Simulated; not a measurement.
# InLi2Au, a composed functional: a self-consistent calculation at fixed positions

Program: an electronic-structure code (development build), plane waves with its own PAW datasets. The cell is strained, with displaced atoms. It was generated, and needn't be a real material.

## Input

Lengths are in Å, energies in eV and positions fractional. Keys for the starting density, mixing and convergence are left out.

```yaml
crystal:
  lattice:
    - [0.099382, 3.229307, 3.231003]
    - [3.334434, 0.127631, 3.202754]
    - [3.317622, 3.184246, 0.144443]
  atoms:
    - { symbol: In, position: [0.042386, 0.98797, 0.00761] }
    - { symbol: Li, position: [0.226398, 0.247211, 0.259944] }
    - { symbol: Au, position: [0.712163, 0.751286, 0.748403] }
    - { symbol: Li, position: [0.51022, 0.482182, 0.503361] }
kpoints:
  mp_grid: { grid: [3, 3, 3], shift: [0, 0, 0] }
magnetization:
  spin_polarized: false
scf:
  occupations: { method: gaussian, width: 0.0117 }
hamiltonian:
  pseudopotentials: { kind: paw }
  xc: { preset: r2scan0, exx: 0.299 }
basis:
  ecutwfc: 500
```

## Result

The hybrid ran on the mesh above. Its free energy and density were then corrected to a 5×5×5 mesh, by adding the change that an r2SCAN run showed between the two meshes.

- Free energy: -19183.3796 eV per cell, -4795.8449 eV per atom (its zero depends on the PAW datasets)
- Valence electrons: 38
- k-points at the start of the run: 14
- Spin: not polarised

Electrons near each atom are the smooth valence density's integral over a sphere (radii in Å: In 1.40, Li 1.40, Au 1.40). The spheres may overlap, only waves up to 11 Å⁻¹ are summed, and the values aren't ionic charges.

| Atom | Electrons |
|---|---|
| In 1 | 11.69 |
| Li 2 | 2.79 |
| Au 3 | 18.05 |
| Li 4 | 2.83 |

Long-wave Fourier components of the smooth valence density, as its integral over the cell times exp(-iG·r), in electrons:

| h k l | d, Å | Re | Im |
|---|---|---|---|
| 1 1 1 | 3.823 | 9.80 | -13.7 |
| 1 0 0 | 3.671 | 3.50 | 9.07 |
| 0 1 0 | 3.621 | 6.82 | 11.9 |
| 0 0 1 | 3.596 | 6.37 | 11.1 |
| 0 1 1 | 3.274 | -4.48 | 0.49 |
| 1 1 0 | 3.140 | -4.12 | -4.50 |
| 1 0 1 | 3.139 | -4.33 | -5.77 |
| 1 2 1 | 2.307 | 17.2 | 1.48 |
| 1 1 2 | 2.294 | 17.0 | 0.60 |
| 2 1 1 | 2.283 | 15.7 | 1.55 |
| 1 -1 0 | 2.239 | 16.4 | 0.12 |
| 1 0 -1 | 2.227 | 16.5 | 0.95 |
| 0 1 -1 | 2.162 | 16.2 | 0.83 |
| 1 2 2 | 2.003 | 1.58 | 4.14 |

This state isn't known to be the ground state.
